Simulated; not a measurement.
# Tm2Te8, PBE: a self-consistent calculation at fixed positions

Program: an electronic-structure code (development build), plane waves with its own PAW datasets. The cell is a known structure type with other elements put in, at an estimated volume. It was generated, and needn't be a real material.

## Input

Lengths are in Å, energies in eV and positions fractional. Keys for the starting density, mixing and convergence are left out.

```yaml
crystal:
  lattice:
    - [-4.46083757, 4.46083757, 3.9773424]
    - [4.46083757, -4.46083757, 3.9773424]
    - [4.46083757, 4.46083757, -3.9773424]
  atoms:
    - { symbol: Tm, position: [0.125, 0.875, 0.25] }
    - { symbol: Tm, position: [0.875, 0.125, 0.75] }
    - { symbol: Te, position: [0.357, 0.796, 0.561] }
    - { symbol: Te, position: [0.796, 0.735, 0.439] }
    - { symbol: Te, position: [0.735, 0.796, 0.939] }
    - { symbol: Te, position: [0.796, 0.357, 0.061] }
    - { symbol: Te, position: [0.643, 0.204, 0.439] }
    - { symbol: Te, position: [0.204, 0.643, 0.939] }
    - { symbol: Te, position: [0.265, 0.204, 0.061] }
    - { symbol: Te, position: [0.204, 0.265, 0.561] }
kpoints:
  mp_grid: { grid: [3, 3, 3], shift: [0.5, 0.5, 0.5] }
magnetization:
  spin_polarized: true
scf:
  occupations: { method: fermi_dirac }
hamiltonian:
  pseudopotentials: { kind: paw }
  xc: pbe
basis:
  ecutwfc: 420
```

## Result

- Free energy: -81664.5485 eV per cell, -8166.4549 eV per atom (its zero depends on the PAW datasets)
- Energy extrapolated to zero smearing: -81664.2340 eV per cell
- Valence electrons: 174
- k-points at the start of the run: 14 (the crystal's symmetry wasn't imposed)
- Spin: collinear
- Total spin moment of the cell: about 2.8 μB

Electrons near each atom are the smooth valence density's integral over a sphere (radii in Å: Tm 1.40, Te 1.40). The spheres may overlap, only waves up to 11 Å⁻¹ are summed, and the values aren't ionic charges. The spin moments are the program's own, from other spheres that don't overlap.

| Atom | Electrons | Spin moment, μB |
|---|---|---|
| Tm 1 | 21.05 | 1.43 |
| Tm 2 | 21.05 | 1.43 |
| Te 3 | 14.00 | -0.01 |
| Te 4 | 14.00 | -0.01 |
| Te 5 | 14.00 | -0.01 |
| Te 6 | 14.00 | -0.01 |
| Te 7 | 14.00 | -0.01 |
| Te 8 | 14.00 | -0.01 |
| Te 9 | 14.00 | -0.01 |
| Te 10 | 14.00 | -0.01 |

Long-wave Fourier components of the smooth valence density, as its integral over the cell times exp(-iG·r), in electrons:

| h k l | d, Å | Re | Im |
|---|---|---|---|
| 0 1 0 | 5.937 | 24.8 | 0.00 |
| 0 1 -1 | 5.937 | -24.8 | 0.00 |
| 1 0 0 | 5.937 | 24.8 | 0.00 |
| 1 0 -1 | 5.937 | 24.8 | 0.00 |
| 1 -1 1 | 4.461 | -51.1 | 0.00 |
| 1 -1 -1 | 4.461 | 51.1 | 0.00 |
| 0 1 1 | 3.566 | 0.22 | 0.00 |
| 0 1 -2 | 3.566 | -0.22 | 0.00 |
| 1 0 1 | 3.566 | -0.22 | 0.00 |
| 1 0 -2 | 3.566 | -0.22 | 0.00 |
| 1 -2 0 | 3.566 | -0.21 | 0.00 |
| 1 -2 1 | 3.566 | -0.22 | 0.00 |
| 2 -1 0 | 3.566 | -0.21 | 0.00 |
| 2 -1 -1 | 3.566 | 0.22 | 0.00 |

This state isn't known to be the ground state. An open f shell has many self-consistent states, and a run often ends in a higher one.
